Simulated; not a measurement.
# OCs, LDA: a self-consistent calculation at fixed positions

Program: an electronic-structure code (development build), plane waves with its own PAW datasets. The system is an isolated atom, molecule or cluster in a periodic box.

## Input

Lengths are in Å, energies in eV and positions fractional. Keys for the starting density, mixing and convergence are left out.

```yaml
crystal:
  lattice:
    - [8.659236, 0.0, 0.0]
    - [0.0, 12.824757, 0.0]
    - [0.0, 0.0, 13.145713]
  atoms:
    - { symbol: O, position: [0.10874, 0.797768, 0.868651] }
    - { symbol: Cs, position: [0.154201, 0.537507, 0.692171] }
kpoints:
  mp_grid: { grid: [1, 1, 1], shift: [0.0, 0.0, 0.0] }
magnetization:
  spin_polarized: false
scf:
  occupations: { method: fermi_dirac }
  lower_state_search: "off"
hamiltonian:
  pseudopotentials: { kind: paw }
  xc: lda
basis:
  ecutwfc: 420
```

## Result

- Free energy: -6054.4025 eV per cell, -3027.2013 eV per atom (its zero depends on the PAW datasets)
- Energy extrapolated to zero smearing: -6054.2609 eV per cell
- Valence electrons: 15
- k-points at the start of the run: 1
- Spin: not polarised

Electrons near each atom are the smooth valence density's integral over a sphere (radii in Å: O 0.95, Cs 1.40). The spheres may overlap, only waves up to 11 Å⁻¹ are summed, and the values aren't ionic charges.

| Atom | Electrons |
|---|---|
| O 1 | 5.21 |
| Cs 2 | 6.65 |

Long-wave Fourier components of the smooth valence density, as its integral over the cell times exp(-iG·r), in electrons:

| h k l | d, Å | Re | Im |
|---|---|---|---|
| 0 0 1 | 13.146 | 1.67 | 12.1 |
| 0 1 0 | 12.825 | -5.64 | 8.10 |
| 0 1 1 | 9.180 | -2.30 | -1.77 |
| 0 1 -1 | 9.180 | 9.94 | 8.87 |
| 1 0 0 | 8.659 | 9.05 | -10.0 |
| 1 0 1 | 7.231 | 10.1 | 6.58 |
| 1 0 -1 | 7.231 | -6.35 | -7.81 |
| 1 1 0 | 7.176 | 2.66 | 9.88 |
| 1 -1 0 | 7.176 | -7.44 | -1.12 |
| 0 0 2 | 6.573 | -5.49 | 1.62 |
| 0 2 0 | 6.412 | 0.84 | 0.41 |
| 1 1 1 | 6.299 | -3.95 | 1.60 |
| 1 1 -1 | 6.299 | 12.4 | -1.40 |
| 1 -1 1 | 6.299 | 0.20 | -11.6 |

This state isn't known to be the ground state.
